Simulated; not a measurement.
# I2Eu2O4F4, PBE: a self-consistent calculation at fixed positions

Program: an electronic-structure code (development build), plane waves with its own PAW datasets. The cell is a known structure type with other elements put in, at an estimated volume. It was generated, and needn't be a real material.

## Input

Lengths are in Å, energies in eV and positions fractional. Keys for the starting density, mixing and convergence are left out.

```yaml
crystal:
  lattice:
    - [3.549333, 3.725962, 0.0]
    - [3.549333, -3.725962, 0.0]
    - [0.0, 0.0, -7.530609]
  atoms:
    - { symbol: I, position: [0.53831, 0.46169, 0.75] }
    - { symbol: I, position: [0.46169, 0.53831, 0.25] }
    - { symbol: Eu, position: [0.0, 0.0, 0.0] }
    - { symbol: Eu, position: [0.0, 0.0, 0.5] }
    - { symbol: O, position: [0.6881, 0.3119, 0.9388] }
    - { symbol: O, position: [0.3119, 0.6881, 0.4388] }
    - { symbol: O, position: [0.3119, 0.6881, 0.0612] }
    - { symbol: O, position: [0.6881, 0.3119, 0.5612] }
    - { symbol: F, position: [0.248, 0.1736, 0.75] }
    - { symbol: F, position: [0.752, 0.8264, 0.25] }
    - { symbol: F, position: [0.1736, 0.248, 0.25] }
    - { symbol: F, position: [0.8264, 0.752, 0.75] }
kpoints:
  mp_grid: { grid: [4, 4, 3], shift: [0.5, 0.5, 0.0] }
magnetization:
  spin_polarized: false
scf:
  occupations: { method: gaussian, width: 0.0542 }
  lower_state_search: "off"
hamiltonian:
  pseudopotentials: { kind: paw }
  xc: pbe
basis:
  ecutwfc: 420
```

## Result

- Free energy: -38043.6641 eV per cell, -3170.3053 eV per atom (its zero depends on the PAW datasets)
- Energy extrapolated to zero smearing: -38043.6365 eV per cell
- Valence electrons: 120
- k-points at the start of the run: 12
- Spin: not polarised

Electrons near each atom are the smooth valence density's integral over a sphere (radii in Å: I 1.40, Eu 1.40, O 0.95, F 0.96). The spheres may overlap, only waves up to 11 Å⁻¹ are summed, and the values aren't ionic charges.

| Atom | Electrons |
|---|---|
| I 1 | 15.96 |
| I 2 | 15.96 |
| Eu 3 | 14.83 |
| Eu 4 | 14.83 |
| O 5 | 5.76 |
| O 6 | 5.76 |
| O 7 | 5.76 |
| O 8 | 5.76 |
| F 9 | 6.76 |
| F 10 | 6.76 |
| F 11 | 6.76 |
| F 12 | 6.76 |

Long-wave Fourier components of the smooth valence density, as its integral over the cell times exp(-iG·r), in electrons:

| h k l | d, Å | Re | Im |
|---|---|---|---|
| 0 1 0 | 5.140 | -1.72 | 0.00 |
| 1 0 0 | 5.140 | -1.72 | 0.00 |
| 0 1 1 | 4.245 | 11.8 | 0.00 |
| 0 1 -1 | 4.245 | -11.8 | 0.00 |
| 1 0 1 | 4.245 | -11.8 | 0.00 |
| 1 0 -1 | 4.245 | 11.8 | 0.00 |
| 0 0 2 | 3.765 | -9.91 | 0.00 |
| 1 -1 0 | 3.726 | 50.3 | 0.00 |
| 1 1 0 | 3.549 | 43.7 | 0.00 |
| 1 -1 1 | 3.340 | 25.1 | 0.00 |
| 1 -1 -1 | 3.340 | -25.1 | 0.00 |
| 0 1 2 | 3.038 | 29.0 | 0.00 |
| 0 1 -2 | 3.038 | 29.0 | 0.00 |
| 1 0 2 | 3.038 | 29.0 | 0.00 |

This state isn't known to be the ground state.
